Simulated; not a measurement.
# Ba2Cd2Te2O2, r2SCAN: a self-consistent calculation at fixed positions

Program: an electronic-structure code (development build), plane waves with its own PAW datasets. The cell is a known structure type with other elements put in, then strained and with its atoms displaced. It was generated, and needn't be a real material.

## Input

Lengths are in Å, energies in eV and positions fractional. Keys for the starting density, mixing and convergence are left out.

```yaml
crystal:
  lattice:
    - [4.340637, -0.071483, -0.018809]
    - [2.28628, -6.809599, 0.017299]
    - [0.029042, 0.025417, -6.364175]
  atoms:
    - { symbol: Ba, position: [0.422448, 0.185647, 0.748707] }
    - { symbol: Ba, position: [0.63146, 0.78019, 0.241013] }
    - { symbol: Cd, position: [0.051066, 0.810242, 0.760626] }
    - { symbol: Cd, position: [0.940023, 0.219523, 0.263871] }
    - { symbol: Te, position: [0.687192, 0.609012, 0.721408] }
    - { symbol: Te, position: [0.294292, 0.397215, 0.272438] }
    - { symbol: O, position: [0.995377, 0.989909, 0.013183] }
    - { symbol: O, position: [0.969299, 0.02315, 0.508745] }
kpoints:
  mp_grid: { grid: [5, 3, 3], shift: [0.0, 0.5, 0.5] }
magnetization:
  spin_polarized: false
scf:
  occupations: { method: fermi_dirac }
  lower_state_search: "off"
hamiltonian:
  pseudopotentials: { kind: paw }
  xc: r2scan
basis:
  ecutwfc: 500
```

## Result

- Free energy: -43597.6922 eV per cell, -5449.7115 eV per atom (its zero depends on the PAW datasets)
- Energy extrapolated to zero smearing: -43597.6922 eV per cell
- Valence electrons: 104
- k-points at the start of the run: 23
- Spin: not polarised

Electrons near each atom are the smooth valence density's integral over a sphere (radii in Å: Ba 1.40, Cd 1.40, Te 1.40, O 0.95). The spheres may overlap, only waves up to 11 Å⁻¹ are summed, and the values aren't ionic charges.

| Atom | Electrons |
|---|---|
| Ba 1 | 7.36 |
| Ba 2 | 7.36 |
| Cd 3 | 19.18 |
| Cd 4 | 19.19 |
| Te 5 | 14.41 |
| Te 6 | 14.53 |
| O 7 | 5.66 |
| O 8 | 5.66 |

Long-wave Fourier components of the smooth valence density, as its integral over the cell times exp(-iG·r), in electrons:

| h k l | d, Å | Re | Im |
|---|---|---|---|
| 0 1 0 | 6.771 | 3.79 | -0.49 |
| 0 0 1 | 6.364 | -4.50 | -0.19 |
| 0 1 -1 | 4.656 | 38.9 | -0.82 |
| 0 1 1 | 4.618 | -32.1 | 8.02 |
| 1 1 0 | 4.173 | 13.0 | -0.22 |
| 1 0 0 | 4.092 | 24.2 | 2.98 |
| 1 1 1 | 3.499 | -7.80 | 4.87 |
| 1 1 -1 | 3.480 | 9.43 | -0.21 |
| 1 0 1 | 3.459 | -3.86 | -3.58 |
| 1 0 -1 | 3.425 | 5.48 | 0.15 |
| 0 2 0 | 3.385 | -16.2 | 2.08 |
| 1 2 0 | 3.182 | 11.8 | 3.42 |
| 0 0 2 | 3.182 | -44.4 | 1.72 |
| 1 -1 0 | 3.077 | 26.0 | 1.77 |

This state isn't known to be the ground state.
